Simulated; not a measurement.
# Se2LiV, r2SCAN: a self-consistent calculation at fixed positions

Program: an electronic-structure code (development build), plane waves with its own PAW datasets. The cell is a known structure type with other elements put in, at an estimated volume. It was generated, and needn't be a real material.

## Input

Lengths are in Å, energies in eV and positions fractional. Keys for the starting density, mixing and convergence are left out.

```yaml
crystal:
  lattice:
    - [3.546668, 0.0, 0.0]
    - [-1.773334, 3.071509, 0.0]
    - [0.0, 0.0, 6.440199]
  atoms:
    - { symbol: Se, position: [0.3333, 0.6667, 0.235] }
    - { symbol: Se, position: [0.6667, 0.3333, 0.765] }
    - { symbol: Li, position: [0.0, 0.0, 0.5] }
    - { symbol: V, position: [0.0, 0.0, 0.0] }
kpoints:
  mp_grid: { grid: [6, 6, 3], shift: [0.0, 0.0, 0.5] }
magnetization:
  spin_polarized: false
scf:
  occupations: { method: fermi_dirac }
  lower_state_search: "off"
hamiltonian:
  pseudopotentials: { kind: paw }
  xc: r2scan
basis:
  ecutwfc: 500
```

## Result

- Free energy: -14082.4427 eV per cell, -3520.6107 eV per atom (its zero depends on the PAW datasets)
- Energy extrapolated to zero smearing: -14082.3992 eV per cell
- Valence electrons: 48
- k-points at the start of the run: 34
- Spin: not polarised

Electrons near each atom are the smooth valence density's integral over a sphere (radii in Å: Se 1.40, Li 1.40, V 1.40). The spheres may overlap, only waves up to 11 Å⁻¹ are summed, and the values aren't ionic charges.

| Atom | Electrons |
|---|---|
| Se 1 | 15.22 |
| Se 2 | 15.22 |
| Li 3 | 2.75 |
| V 4 | 12.17 |

Long-wave Fourier components of the smooth valence density, as its integral over the cell times exp(-iG·r), in electrons:

| h k l | d, Å | Re | Im |
|---|---|---|---|
| 0 0 1 | 6.440 | 11.7 | 0.00 |
| 0 0 2 | 3.220 | -11.9 | 0.00 |
| 0 1 0 | 3.071 | -0.78 | 0.00 |
| 1 0 0 | 3.071 | -0.78 | 0.00 |
| 1 -1 0 | 3.071 | -0.79 | 0.00 |
| 0 1 1 | 2.772 | 22.9 | 0.00 |
| 0 1 -1 | 2.772 | -12.7 | 0.00 |
| 1 0 1 | 2.772 | -12.7 | 0.00 |
| 1 0 -1 | 2.772 | 22.9 | 0.00 |
| 1 -1 1 | 2.772 | 22.9 | 0.00 |
| 1 -1 -1 | 2.772 | -12.7 | 0.00 |
| 0 1 2 | 2.223 | 19.1 | 0.00 |
| 0 1 -2 | 2.223 | 13.6 | 0.00 |
| 1 0 2 | 2.223 | 13.6 | 0.00 |

This state isn't known to be the ground state.
